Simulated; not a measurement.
# Eu4N2S8, r2SCAN: a self-consistent calculation at fixed positions

Program: an electronic-structure code (development build), plane waves with its own PAW datasets. The cell is a known structure type with other elements put in, at an estimated volume. It was generated, and needn't be a real material.

## Input

Lengths are in Å, energies in eV and positions fractional. Keys for the starting density, mixing and convergence are left out.

```yaml
crystal:
  lattice:
    - [6.402444, 0.0, 0.0]
    - [0.0, 6.468196, 0.0]
    - [-2.526973, 0.0, 7.645337]
  atoms:
    - { symbol: Eu, position: [0.71526, 0.25, 0.04825] }
    - { symbol: Eu, position: [0.28474, 0.75, 0.95175] }
    - { symbol: Eu, position: [0.77759, 0.25, 0.57195] }
    - { symbol: Eu, position: [0.22241, 0.75, 0.42805] }
    - { symbol: "N", position: [0.2807, 0.25, 0.204] }
    - { symbol: "N", position: [0.7193, 0.75, 0.796] }
    - { symbol: S, position: [0.114, 0.25, 0.9362] }
    - { symbol: S, position: [0.886, 0.75, 0.0638] }
    - { symbol: S, position: [0.0833, 0.25, 0.3663] }
    - { symbol: S, position: [0.9167, 0.75, 0.6337] }
    - { symbol: S, position: [0.4948, 0.999, 0.26449] }
    - { symbol: S, position: [0.5052, 0.499, 0.73551] }
    - { symbol: S, position: [0.5052, 0.001, 0.73551] }
    - { symbol: S, position: [0.4948, 0.501, 0.26449] }
kpoints:
  mp_grid: { grid: [3, 3, 3], shift: [0.5, 0.5, 0.5] }
magnetization:
  spin_polarized: false
scf:
  occupations: { method: fermi_dirac }
  lower_state_search: standard
hamiltonian:
  pseudopotentials: { kind: paw }
  xc: r2scan
basis:
  ecutwfc: 500
```

## Result

- Free energy: -43120.2695 eV per cell, -3080.0193 eV per atom (its zero depends on the PAW datasets)
- Energy extrapolated to zero smearing: -43120.0426 eV per cell
- Valence electrons: 126
- k-points at the start of the run: 14 (the crystal's symmetry wasn't imposed)
- Spin: not polarised

Electrons near each atom are the smooth valence density's integral over a sphere (radii in Å: Eu 1.40, N 1.02, S 1.32). The spheres may overlap, only waves up to 11 Å⁻¹ are summed, and the values aren't ionic charges.

| Atom | Electrons |
|---|---|
| Eu 1 | 14.60 |
| Eu 2 | 14.60 |
| Eu 3 | 14.59 |
| Eu 4 | 14.59 |
| N 5 | 4.48 |
| N 6 | 4.48 |
| S 7 | 5.25 |
| S 8 | 5.25 |
| S 9 | 5.28 |
| S 10 | 5.28 |
| S 11 | 5.30 |
| S 12 | 5.30 |
| S 13 | 5.30 |
| S 14 | 5.30 |

Long-wave Fourier components of the smooth valence density, as its integral over the cell times exp(-iG·r), in electrons:

| h k l | d, Å | Re | Im |
|---|---|---|---|
| 0 0 1 | 7.645 | 5.11 | 0.00 |
| 1 0 0 | 6.079 | -6.56 | 0.00 |
| 1 0 -1 | 5.711 | 6.14 | 0.00 |
| 0 1 1 | 4.938 | -7.43 | 0.00 |
| 0 1 -1 | 4.938 | 7.43 | 0.00 |
| 1 1 0 | 4.430 | 31.6 | 0.00 |
| 1 -1 0 | 4.430 | -31.6 | 0.00 |
| 1 1 -1 | 4.281 | -5.07 | 0.00 |
| 1 -1 -1 | 4.281 | 5.07 | 0.00 |
| 1 0 1 | 4.164 | -18.7 | 0.00 |
| 0 0 2 | 3.823 | 16.9 | 0.00 |
| 1 0 -2 | 3.821 | -16.7 | 0.00 |
| 1 1 1 | 3.501 | -0.95 | 0.00 |
| 1 -1 1 | 3.501 | 0.94 | 0.00 |

This state isn't known to be the ground state.
